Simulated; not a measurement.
# C6Sc2Al6, a composed functional: a self-consistent calculation at fixed positions

Program: an electronic-structure code (development build), plane waves with its own PAW datasets. The cell is strained, with displaced atoms. It was generated, and needn't be a real material.

## Input

Lengths are in Å, energies in eV and positions fractional. Keys for the starting density, mixing and convergence are left out.

```yaml
crystal:
  lattice:
    - [3.334666, 0.091835, -0.062334]
    - [-1.587802, 2.8089, 0.004441]
    - [-0.311688, -0.154308, 16.917696]
  atoms:
    - { symbol: C, position: [0.313306, 0.657333, 0.254149] }
    - { symbol: C, position: [0.645697, 0.334664, 0.755152] }
    - { symbol: C, position: [0.368798, 0.694877, 0.590605] }
    - { symbol: C, position: [0.635011, 0.330831, 0.081779] }
    - { symbol: C, position: [0.330544, 0.647921, 0.908655] }
    - { symbol: C, position: [0.665243, 0.357704, 0.410376] }
    - { symbol: Sc, position: [0.028208, 0.987653, 0.002792] }
    - { symbol: Sc, position: [0.989028, 0.981551, 0.493825] }
    - { symbol: Al, position: [0.364945, 0.695882, 0.11856] }
    - { symbol: Al, position: [0.640175, 0.311985, 0.629751] }
    - { symbol: Al, position: [0.35892, 0.683558, 0.370843] }
    - { symbol: Al, position: [0.634373, 0.316529, 0.86884] }
    - { symbol: Al, position: [0.290427, 0.646181, 0.753156] }
    - { symbol: Al, position: [0.698057, 0.399008, 0.251614] }
kpoints:
  mp_grid: { grid: [6, 6, 1], shift: [0.0, 0.5, 0.5] }
magnetization:
  spin_polarized: false
scf:
  occupations: { method: fermi_dirac, width: 0.1493 }
  lower_state_search: "off"
hamiltonian:
  pseudopotentials: { kind: paw }
  xc: { exchange: { slater: 0.71, rpbe: 0.29 }, correlation: lyp }
basis:
  ecutwfc: 420
```

## Result

- Free energy: -8707.8993 eV per cell, -621.9928 eV per atom (its zero depends on the PAW datasets)
- Energy extrapolated to zero smearing: -8707.8655 eV per cell
- Valence electrons: 64
- k-points at the start of the run: 18
- Spin: not polarised

Electrons near each atom are the smooth valence density's integral over a sphere (radii in Å: C 1.06, Sc 1.40, Al 1.40). The spheres may overlap, only waves up to 11 Å⁻¹ are summed, and the values aren't ionic charges.

| Atom | Electrons |
|---|---|
| C 1 | 4.14 |
| C 2 | 4.19 |
| C 3 | 3.89 |
| C 4 | 3.99 |
| C 5 | 3.88 |
| C 6 | 3.95 |
| Sc 7 | 9.92 |
| Sc 8 | 9.80 |
| Al 9 | 2.94 |
| Al 10 | 2.98 |
| Al 11 | 3.14 |
| Al 12 | 3.14 |
| Al 13 | 3.12 |
| Al 14 | 3.14 |

Long-wave Fourier components of the smooth valence density, as its integral over the cell times exp(-iG·r), in electrons:

| h k l | d, Å | Re | Im |
|---|---|---|---|
| 0 0 1 | 16.907 | 0.26 | -0.20 |
| 0 0 2 | 8.454 | 14.1 | 1.24 |
| 0 0 3 | 5.636 | 0.66 | -1.82 |
| 0 0 4 | 4.227 | 12.2 | -1.05 |
| 0 0 5 | 3.381 | 0.41 | -3.08 |
| 1 0 0 | 2.946 | 2.43 | -1.00 |
| 1 0 -1 | 2.923 | 0.25 | -0.91 |
| 1 0 1 | 2.883 | -0.40 | -2.89 |
| 0 1 0 | 2.851 | 3.43 | 1.38 |
| 0 1 -1 | 2.819 | -0.61 | -0.85 |
| 1 0 -2 | 2.818 | 12.1 | -0.93 |
| 0 0 6 | 2.818 | -2.85 | 0.96 |
| 1 -1 0 | 2.809 | 4.99 | -2.32 |
| 0 1 1 | 2.804 | 0.16 | -0.87 |

This state isn't known to be the ground state.
